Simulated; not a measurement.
# Te6Rb2Hf2Ag2, PBE: a self-consistent calculation at fixed positions

Program: an electronic-structure code (development build), plane waves with its own PAW datasets. The cell is strained, with displaced atoms. It was generated, and needn't be a real material.

## Input

Lengths are in Å, energies in eV and positions fractional. Keys for the starting density, mixing and convergence are left out.

```yaml
crystal:
  lattice:
    - [8.901096, 0.066676, 0.080519]
    - [0.031249, 4.17676, 0.007298]
    - [-3.847441, -0.011991, 9.903252]
  atoms:
    - { symbol: Te, position: [0.104838, 0.760385, 0.865957] }
    - { symbol: Te, position: [0.902067, 0.247968, 0.132708] }
    - { symbol: Rb, position: [0.740148, 0.223981, 0.701274] }
    - { symbol: Rb, position: [0.249429, 0.763094, 0.284943] }
    - { symbol: Te, position: [0.462685, 0.278688, 0.128041] }
    - { symbol: Te, position: [0.550809, 0.752825, 0.868126] }
    - { symbol: Hf, position: [0.683026, 0.74477, 0.15275] }
    - { symbol: Hf, position: [0.314876, 0.261847, 0.832684] }
    - { symbol: Te, position: [0.73179, 0.744986, 0.436723] }
    - { symbol: Te, position: [0.26569, 0.249177, 0.561116] }
    - { symbol: Ag, position: [0.073248, 0.739777, 0.606956] }
    - { symbol: Ag, position: [0.930496, 0.254553, 0.405104] }
kpoints:
  mp_grid: { grid: [2, 4, 2], shift: [0.5, 0.5, 0.0] }
magnetization:
  spin_polarized: false
scf:
  occupations: { method: fermi_dirac, width: 0.0116 }
  lower_state_search: "off"
hamiltonian:
  pseudopotentials: { kind: paw }
  xc: pbe
basis:
  ecutwfc: 420
```

## Result

- Free energy: -95047.1226 eV per cell, -7920.5936 eV per atom (its zero depends on the PAW datasets)
- Energy extrapolated to zero smearing: -95047.1226 eV per cell
- Valence electrons: 204
- k-points at the start of the run: 8
- Spin: not polarised

Electrons near each atom are the smooth valence density's integral over a sphere (radii in Å: Te 1.40, Rb 1.40, Hf 1.40, Ag 1.40). The spheres may overlap, only waves up to 11 Å⁻¹ are summed, and the values aren't ionic charges.

| Atom | Electrons |
|---|---|
| Te 1 | 14.22 |
| Te 2 | 14.20 |
| Rb 3 | 7.48 |
| Rb 4 | 7.47 |
| Te 5 | 14.30 |
| Te 6 | 14.29 |
| Hf 7 | 23.88 |
| Hf 8 | 23.87 |
| Te 9 | 14.19 |
| Te 10 | 14.22 |
| Ag 11 | 18.12 |
| Ag 12 | 18.08 |

Long-wave Fourier components of the smooth valence density, as its integral over the cell times exp(-iG·r), in electrons:

| h k l | d, Å | Re | Im |
|---|---|---|---|
| 0 0 1 | 9.938 | 5.96 | 2.28 |
| 1 0 0 | 8.325 | 4.43 | 0.17 |
| 1 0 -1 | 7.905 | -86.4 | 1.44 |
| 1 0 1 | 5.496 | 12.6 | 1.49 |
| 1 0 -2 | 5.141 | -5.53 | 4.11 |
| 0 0 2 | 4.969 | -6.06 | -3.22 |
| 2 0 -1 | 4.440 | -0.13 | -0.37 |
| 0 1 0 | 4.176 | -3.53 | 0.23 |
| 2 0 0 | 4.163 | -16.4 | -3.95 |
| 2 0 -2 | 3.952 | 20.2 | 0.82 |
| 0 1 1 | 3.855 | 0.96 | 4.12 |
| 0 1 -1 | 3.846 | -2.58 | 1.03 |
| 1 1 0 | 3.756 | -25.8 | 0.68 |
| 1 0 2 | 3.726 | 29.5 | 4.45 |

This state isn't known to be the ground state.
